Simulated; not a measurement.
# Ba2IrLi, HSE06: a self-consistent calculation at fixed positions

Program: an electronic-structure code (development build), plane waves with its own PAW datasets. The cell is a known structure type with other elements put in, then strained and with its atoms displaced. It was generated, and needn't be a real material.

## Input

Lengths are in Å, energies in eV and positions fractional. Keys for the starting density, mixing and convergence are left out.

```yaml
crystal:
  lattice:
    - [0.1047, 3.877615, 3.817932]
    - [3.66594, 0.120145, 3.802488]
    - [3.700447, 3.896677, 0.085638]
  atoms:
    - { symbol: Ba, position: [0.251465, 0.242256, 0.261306] }
    - { symbol: Ba, position: [0.747573, 0.779077, 0.724596] }
    - { symbol: Ir, position: [0.979369, 0.995688, 0.024195] }
    - { symbol: Li, position: [0.474496, 0.515635, 0.528444] }
kpoints:
  mp_grid: { grid: [3, 3, 3], shift: [0, 0, 0] }
magnetization:
  spin_polarized: false
scf:
  occupations: { method: fermi_dirac }
hamiltonian:
  pseudopotentials: { kind: paw }
  xc: hse06
basis:
  ecutwfc: 420
```

## Result

The hybrid ran on the mesh above. Its free energy and density were then corrected to a 4×4×4 mesh, by adding the change that a PBE run showed between the two meshes.

- Free energy: -24049.8409 eV per cell, -6012.4602 eV per atom (its zero depends on the PAW datasets)
- Valence electrons: 40
- k-points at the start of the run: 14
- Spin: not polarised

Electrons near each atom are the smooth valence density's integral over a sphere (radii in Å: Ba 1.40, Ir 1.40, Li 1.40). The spheres may overlap, only waves up to 11 Å⁻¹ are summed, and the values aren't ionic charges.

| Atom | Electrons |
|---|---|
| Ba 1 | 7.47 |
| Ba 2 | 7.47 |
| Ir 3 | 15.90 |
| Li 4 | 2.58 |

Long-wave Fourier components of the smooth valence density, as its integral over the cell times exp(-iG·r), in electrons:

| h k l | d, Å | Re | Im |
|---|---|---|---|
| 1 1 1 | 4.436 | 11.3 | 0.32 |
| 0 0 1 | 4.305 | 9.62 | -1.68 |
| 1 0 0 | 4.271 | 10.7 | 1.36 |
| 0 1 0 | 4.253 | 12.2 | 0.49 |
| 1 0 1 | 3.824 | 4.57 | -0.77 |
| 1 1 0 | 3.766 | 4.43 | 2.63 |
| 0 1 1 | 3.628 | 4.43 | -1.79 |
| 2 1 1 | 2.719 | 16.1 | 1.19 |
| 1 1 2 | 2.682 | 15.6 | -1.66 |
| 0 1 -1 | 2.649 | 15.2 | 1.14 |
| 1 2 1 | 2.637 | 15.4 | -0.51 |
| 1 0 -1 | 2.590 | 14.5 | 2.70 |
| 1 -1 0 | 2.585 | 14.8 | 1.62 |
| 2 1 2 | 2.337 | 5.19 | 0.07 |

This state isn't known to be the ground state.
